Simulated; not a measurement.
# Si2GeSr3, PBE: a self-consistent calculation at fixed positions

Program: an electronic-structure code (development build), plane waves with its own PAW datasets. The cell is a crystal's, with a point defect. It was generated, and needn't be a real material.

## Input

Lengths are in Å, energies in eV and positions fractional. Keys for the starting density, mixing and convergence are left out.

```yaml
crystal:
  lattice:
    - [-0.007781, -0.015837, 4.852574]
    - [4.107237, -0.041274, -0.006564]
    - [1.961216, 9.539437, -2.460736]
  atoms:
    - { symbol: Si, position: [0.369501, 0.610513, 0.718559] }
    - { symbol: Si, position: [0.628288, 0.364289, 0.311361] }
    - { symbol: Ge, position: [0.560404, 0.883231, 0.121383] }
    - { symbol: Sr, position: [0.999978, 0.496504, 0.012224] }
    - { symbol: Sr, position: [0.205472, 0.82132, 0.360266] }
    - { symbol: Sr, position: [0.84606, 0.187716, 0.661441] }
kpoints:
  mp_grid: { grid: [4, 5, 2], shift: [0.5, 0.5, 0.0] }
magnetization:
  spin_polarized: false
scf:
  occupations: { method: fermi_dirac }
  lower_state_search: "off"
hamiltonian:
  pseudopotentials: { kind: paw }
  xc: pbe
basis:
  ecutwfc: 420
```

## Result

- Free energy: -16200.5795 eV per cell, -2700.0966 eV per atom (its zero depends on the PAW datasets)
- Energy extrapolated to zero smearing: -16200.5093 eV per cell
- Valence electrons: 52
- k-points at the start of the run: 20
- Spin: not polarised

Electrons near each atom are the smooth valence density's integral over a sphere (radii in Å: Si 1.40, Ge 1.40, Sr 1.40). The spheres may overlap, only waves up to 11 Å⁻¹ are summed, and the values aren't ionic charges.

| Atom | Electrons |
|---|---|
| Si 1 | 2.95 |
| Si 2 | 3.13 |
| Ge 3 | 12.81 |
| Sr 4 | 8.01 |
| Sr 5 | 8.06 |
| Sr 6 | 8.03 |

Long-wave Fourier components of the smooth valence density, as its integral over the cell times exp(-iG·r), in electrons:

| h k l | d, Å | Re | Im |
|---|---|---|---|
| 0 0 1 | 9.551 | 6.08 | -9.02 |
| 0 0 2 | 4.775 | -1.18 | -11.6 |
| 1 0 -1 | 4.710 | -0.01 | -4.68 |
| 1 0 0 | 4.696 | -1.82 | 3.31 |
| 0 1 0 | 4.032 | 4.24 | 7.04 |
| 0 1 1 | 3.998 | 9.32 | -0.61 |
| 1 0 -2 | 3.872 | -6.90 | -7.99 |
| 1 0 1 | 3.847 | -6.73 | 11.8 |
| 0 1 -1 | 3.483 | -12.4 | 10.1 |
| 0 1 2 | 3.420 | -5.34 | -5.39 |
| 0 0 3 | 3.183 | 9.44 | -11.2 |
| 1 -1 -1 | 3.140 | -2.27 | 2.58 |
| 1 1 0 | 3.130 | -2.33 | -5.11 |
| 1 0 -3 | 3.011 | 13.8 | -7.64 |

This state isn't known to be the ground state.
